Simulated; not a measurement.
# Cs4Si2As4, a composed functional: a self-consistent calculation at fixed positions

Program: an electronic-structure code (development build), plane waves with its own PAW datasets. The cell is strained, with displaced atoms. It was generated, and needn't be a real material.

## Input

Lengths are in Å, energies in eV and positions fractional. Keys for the starting density, mixing and convergence are left out.

```yaml
crystal:
  lattice:
    - [-0.029794, 0.003774, 6.385674]
    - [7.2241, -3.660725, 3.15714]
    - [7.328372, 3.802627, -3.224084]
  atoms:
    - { symbol: Cs, position: [0.326674, 0.047485, 0.648454] }
    - { symbol: Cs, position: [0.654004, 0.993388, 0.291065] }
    - { symbol: Cs, position: [0.160245, 0.672553, 0.008975] }
    - { symbol: Cs, position: [0.812744, 0.306767, 0.974105] }
    - { symbol: Si, position: [0.259882, 0.532847, 0.487413] }
    - { symbol: Si, position: [0.743412, 0.502586, 0.515309] }
    - { symbol: As, position: [0.342079, 0.764621, 0.414466] }
    - { symbol: As, position: [0.695012, 0.230268, 0.577054] }
    - { symbol: As, position: [0.161116, 0.435193, 0.758168] }
    - { symbol: As, position: [0.834057, 0.566726, 0.257091] }
kpoints:
  mp_grid: { grid: [4, 3, 3], shift: [0.0, 0.0, 0.5] }
magnetization:
  spin_polarized: false
scf:
  occupations: { method: fermi_dirac }
  lower_state_search: "off"
hamiltonian:
  pseudopotentials: { kind: paw }
  xc: { exchange: r2scan, correlation: pbe }
basis:
  ecutwfc: 500
```

## Result

- Free energy: -43481.4145 eV per cell, -4348.1414 eV per atom (its zero depends on the PAW datasets)
- Energy extrapolated to zero smearing: -43481.4143 eV per cell
- Valence electrons: 104
- k-points at the start of the run: 19
- Spin: not polarised

Electrons near each atom are the smooth valence density's integral over a sphere (radii in Å: Cs 1.40, Si 1.40, As 1.40). The spheres may overlap, only waves up to 11 Å⁻¹ are summed, and the values aren't ionic charges.

| Atom | Electrons |
|---|---|
| Cs 1 | 6.71 |
| Cs 2 | 6.71 |
| Cs 3 | 6.71 |
| Cs 4 | 6.72 |
| Si 5 | 3.36 |
| Si 6 | 3.52 |
| As 7 | 14.43 |
| As 8 | 14.13 |
| As 9 | 14.13 |
| As 10 | 14.09 |

Long-wave Fourier components of the smooth valence density, as its integral over the cell times exp(-iG·r), in electrons:

| h k l | d, Å | Re | Im |
|---|---|---|---|
| 0 1 1 | 7.275 | 20.2 | -1.55 |
| 0 0 1 | 6.697 | -22.2 | -0.96 |
| 0 1 0 | 6.590 | -20.5 | -1.27 |
| 1 0 -1 | 5.867 | -0.11 | -3.50 |
| 1 1 0 | 5.827 | 0.78 | -0.77 |
| 1 0 0 | 4.856 | 1.02 | 1.58 |
| 1 1 -1 | 4.849 | 3.26 | 4.20 |
| 0 1 2 | 4.104 | -9.35 | -5.17 |
| 1 0 -2 | 4.073 | -21.9 | -0.51 |
| 1 1 1 | 4.050 | -22.5 | 4.78 |
| 0 2 1 | 4.031 | -5.89 | 2.04 |
| 1 -1 -1 | 4.028 | 23.1 | -0.51 |
| 1 2 0 | 3.999 | 21.6 | -1.58 |
| 1 -1 -2 | 3.880 | -0.95 | 0.37 |

This state isn't known to be the ground state.
